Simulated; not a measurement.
# Eu3YbZn4As6, r2SCAN: a self-consistent calculation at fixed positions

Program: an electronic-structure code (development build), plane waves with its own PAW datasets. The cell is a crystal's, with a point defect. It was generated, and needn't be a real material.

## Input

Lengths are in Å, energies in eV and positions fractional. Keys for the starting density, mixing and convergence are left out.

```yaml
crystal:
  lattice:
    - [-0.000522, 4.308592, -0.000487]
    - [8.121079, -2.15528, 0.000766]
    - [-0.964014, 2.155505, -9.638871]
  atoms:
    - { symbol: Eu, position: [0.247071, 0.85985, 0.337459] }
    - { symbol: Yb, position: [0.75194, 0.154988, 0.674275] }
    - { symbol: Eu, position: [0.45931, 0.741802, 0.947505] }
    - { symbol: Eu, position: [0.629103, 0.268199, 0.05679] }
    - { symbol: Zn, position: [0.043404, 0.765612, 0.687055] }
    - { symbol: Zn, position: [0.946407, 0.238188, 0.32091] }
    - { symbol: Zn, position: [0.399408, 0.478228, 0.659983] }
    - { symbol: Zn, position: [0.592851, 0.505267, 0.35003] }
    - { symbol: As, position: [0.085181, 0.040598, 0.877312] }
    - { symbol: As, position: [0.945588, 0.981248, 0.130983] }
    - { symbol: As, position: [0.187704, 0.493905, 0.198827] }
    - { symbol: As, position: [0.890996, 0.503025, 0.789053] }
    - { symbol: As, position: [0.409981, 0.215818, 0.437013] }
    - { symbol: As, position: [0.603478, 0.758152, 0.551502] }
kpoints:
  mp_grid: { grid: [5, 3, 2], shift: [0.5, 0.5, 0.0] }
magnetization:
  spin_polarized: false
scf:
  occupations: { method: fermi_dirac }
  lower_state_search: standard
hamiltonian:
  pseudopotentials: { kind: paw }
  xc: r2scan
basis:
  ecutwfc: 500
```

## Result

- Free energy: -82626.3395 eV per cell, -5901.8814 eV per atom (its zero depends on the PAW datasets)
- Energy extrapolated to zero smearing: -82626.0951 eV per cell
- Valence electrons: 213
- k-points at the start of the run: 16
- Spin: not polarised

Electrons near each atom are the smooth valence density's integral over a sphere (radii in Å: Eu 1.40, Yb 1.40, Zn 1.40, As 1.40). The spheres may overlap, only waves up to 11 Å⁻¹ are summed, and the values aren't ionic charges.

| Atom | Electrons |
|---|---|
| Eu 1 | 14.72 |
| Yb 2 | 21.98 |
| Eu 3 | 14.69 |
| Eu 4 | 14.70 |
| Zn 5 | 11.32 |
| Zn 6 | 11.41 |
| Zn 7 | 11.28 |
| Zn 8 | 11.21 |
| As 9 | 14.09 |
| As 10 | 14.11 |
| As 11 | 14.22 |
| As 12 | 14.29 |
| As 13 | 14.25 |
| As 14 | 14.20 |

Long-wave Fourier components of the smooth valence density, as its integral over the cell times exp(-iG·r), in electrons:

| h k l | d, Å | Re | Im |
|---|---|---|---|
| 0 0 1 | 9.639 | -9.99 | 5.87 |
| 0 1 0 | 8.081 | 2.53 | -9.68 |
| 0 1 -1 | 6.520 | 15.7 | 0.25 |
| 0 1 1 | 5.909 | -2.59 | 2.81 |
| 0 0 2 | 4.819 | -21.5 | -4.37 |
| 0 1 -2 | 4.333 | 21.0 | 5.73 |
| 1 -1 1 | 4.091 | -2.02 | -3.99 |
| 1 0 0 | 4.091 | -1.12 | 8.18 |
| 1 -1 0 | 4.048 | -1.60 | 6.44 |
| 1 0 1 | 4.048 | -4.66 | 2.03 |
| 0 2 0 | 4.040 | -9.72 | -8.29 |
| 0 1 2 | 3.969 | 12.7 | 7.04 |
| 0 2 -1 | 3.866 | -3.57 | 8.17 |
| 0 2 1 | 3.600 | 46.5 | -1.09 |

This state isn't known to be the ground state.
